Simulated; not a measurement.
# Cs2InAgGa6, BLYP: a self-consistent calculation at fixed positions

Program: an electronic-structure code (development build), plane waves with its own PAW datasets. The cell is a known structure type with other elements put in, at an estimated volume. It was generated, and needn't be a real material.

## Input

Lengths are in Å, energies in eV and positions fractional. Keys for the starting density, mixing and convergence are left out.

```yaml
crystal:
  lattice:
    - [0.0, 4.957057, 4.957057]
    - [4.957057, 0.0, 4.957057]
    - [4.957057, 4.957057, 0.0]
  atoms:
    - { symbol: Cs, position: [0.25, 0.25, 0.25] }
    - { symbol: Cs, position: [0.75, 0.75, 0.75] }
    - { symbol: In, position: [0.0, 0.0, 0.0] }
    - { symbol: Ag, position: [0.5, 0.5, 0.5] }
    - { symbol: Ga, position: [0.76021, 0.23979, 0.23979] }
    - { symbol: Ga, position: [0.23979, 0.76021, 0.23979] }
    - { symbol: Ga, position: [0.23979, 0.76021, 0.76021] }
    - { symbol: Ga, position: [0.76021, 0.23979, 0.76021] }
    - { symbol: Ga, position: [0.23979, 0.23979, 0.76021] }
    - { symbol: Ga, position: [0.76021, 0.76021, 0.23979] }
kpoints:
  mp_grid: { grid: [3, 3, 3], shift: [0.0, 0.0, 0.0] }
magnetization:
  spin_polarized: false
scf:
  occupations: { method: fermi_dirac, width: 0.081 }
  lower_state_search: "off"
hamiltonian:
  pseudopotentials: { kind: paw }
  xc: blyp
basis:
  ecutwfc: 420
```

## Result

- Free energy: -47348.8071 eV per cell, -4734.8807 eV per atom (its zero depends on the PAW datasets)
- Energy extrapolated to zero smearing: -47348.7007 eV per cell
- Valence electrons: 128
- k-points at the start of the run: 4
- Spin: not polarised

Electrons near each atom are the smooth valence density's integral over a sphere (radii in Å: Cs 1.40, In 1.40, Ag 1.40, Ga 1.40). The spheres may overlap, only waves up to 11 Å⁻¹ are summed, and the values aren't ionic charges.

| Atom | Electrons |
|---|---|
| Cs 1 | 6.75 |
| Cs 2 | 6.75 |
| In 3 | 12.17 |
| Ag 4 | 18.26 |
| Ga 5 | 12.08 |
| Ga 6 | 12.08 |
| Ga 7 | 12.08 |
| Ga 8 | 12.08 |
| Ga 9 | 12.08 |
| Ga 10 | 12.08 |

Long-wave Fourier components of the smooth valence density, as its integral over the cell times exp(-iG·r), in electrons:

| h k l | d, Å | Re | Im |
|---|---|---|---|
| 0 0 1 | 5.724 | -1.45 | 0.00 |
| 0 1 0 | 5.724 | -1.45 | 0.00 |
| 1 0 0 | 5.724 | -1.45 | 0.00 |
| 1 1 1 | 5.724 | -1.45 | 0.00 |
| 0 1 1 | 4.957 | 37.5 | 0.00 |
| 1 0 1 | 4.957 | 37.5 | 0.00 |
| 1 1 0 | 4.957 | 37.5 | 0.00 |
| 1 2 1 | 3.505 | 11.1 | 0.00 |
| 2 1 1 | 3.505 | 11.1 | 0.00 |
| 0 1 -1 | 3.505 | 11.1 | 0.00 |
| 1 0 -1 | 3.505 | 11.1 | 0.00 |
| 1 1 2 | 3.505 | 11.1 | 0.00 |
| 1 -1 0 | 3.505 | 11.1 | 0.00 |
| 0 1 2 | 2.989 | -6.17 | 0.00 |

This state isn't known to be the ground state.
